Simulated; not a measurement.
# GdCo2B2, r2SCAN with spin-orbit coupling: a self-consistent calculation at fixed positions

Program: an electronic-structure code (development build), plane waves with its own PAW datasets. The cell is strained, with displaced atoms. It was generated, and needn't be a real material.

## Input

Lengths are in Å, energies in eV and positions fractional. Keys for the starting density, mixing and convergence are left out.

```yaml
crystal:
  lattice:
    - [-0.038931, 3.500064, 0.033083]
    - [3.680783, -0.038931, 0.00334]
    - [1.816542, 1.687146, -4.622195]
  atoms:
    - { symbol: Gd, position: [0.018369, 0.040322, 0.049317], spin: 7, spin_axis: [-0.01112, 0.99989, 0.00945] }
    - { symbol: Co, position: [0.719064, 0.225458, 0.485657], spin: 3, spin_axis: [-0.01112, 0.99989, 0.00945] }
    - { symbol: Co, position: [0.280414, 0.799906, 0.449627], spin: 3, spin_axis: [-0.01112, 0.99989, 0.00945] }
    - { symbol: B, position: [0.341749, 0.334674, 0.235625] }
    - { symbol: B, position: [0.647162, 0.604237, 0.776239] }
kpoints:
  mp_grid: { grid: [6, 5, 4], shift: [0.5, 0.5, 0.0] }
magnetization:
  noncollinear: true
  spin_orbit: true
scf:
  occupations: { method: fermi_dirac, width: 0.0117 }
hamiltonian:
  pseudopotentials: { kind: paw_fr }
  xc: r2scan
basis:
  ecutwfc: 500
```

## Result

- Free energy: -19899.9068 eV per cell, -3979.9814 eV per atom (its zero depends on the PAW datasets)
- Energy extrapolated to zero smearing: -19899.9060 eV per cell
- Valence electrons: 58
- k-points at the start of the run: 120
- Spin: spinor wavefunctions
- Total spin moment of the cell: about (-0.1, 7.6, 0.1) μB

Electrons near each atom are the smooth valence density's integral over a sphere (radii in Å: Gd 1.40, Co 1.39, B 1.15). The spheres may overlap, only waves up to 11 Å⁻¹ are summed, and the values aren't ionic charges. The spin moments are the program's own, under a smooth weight round each atom that overlaps its neighbours', so an atom can show some of a neighbour's spin and they needn't add up to the total.

| Atom | Electrons | Spin moment (x, y, z), μB |
|---|---|---|
| Gd 1 | 16.18 | -0.07, 6.69, 0.06 |
| Co 2 | 17.21 | -0.01, 0.61, 0.01 |
| Co 3 | 17.39 | 0.00, -0.05, 0.00 |
| B 4 | 3.21 | 0.00, 0.11, 0.00 |
| B 5 | 2.62 | 0.00, 0.00, 0.00 |

Long-wave Fourier components of the smooth valence density, as its integral over the cell times exp(-iG·r), in electrons:

| h k l | d, Å | Re | Im |
|---|---|---|---|
| 0 0 1 | 4.640 | -15.1 | -10.3 |
| 0 1 0 | 3.424 | 15.4 | -3.90 |
| 0 1 1 | 3.418 | 3.84 | -7.07 |
| 1 0 0 | 3.295 | 4.34 | -1.43 |
| 1 0 1 | 3.254 | 9.43 | -4.17 |
| 1 -1 0 | 2.564 | -12.1 | -0.99 |
| 1 1 1 | 2.509 | -12.9 | -7.74 |
| 0 1 -1 | 2.370 | 2.12 | 2.76 |
| 0 1 2 | 2.365 | 6.15 | -6.00 |
| 1 0 -1 | 2.339 | 15.5 | 0.25 |
| 0 0 2 | 2.320 | 24.0 | 3.84 |
| 1 0 2 | 2.296 | 7.01 | -4.96 |
| 1 -1 -1 | 2.256 | 27.8 | 0.81 |
| 1 -1 1 | 2.232 | 27.6 | 4.42 |

This state isn't known to be the ground state.
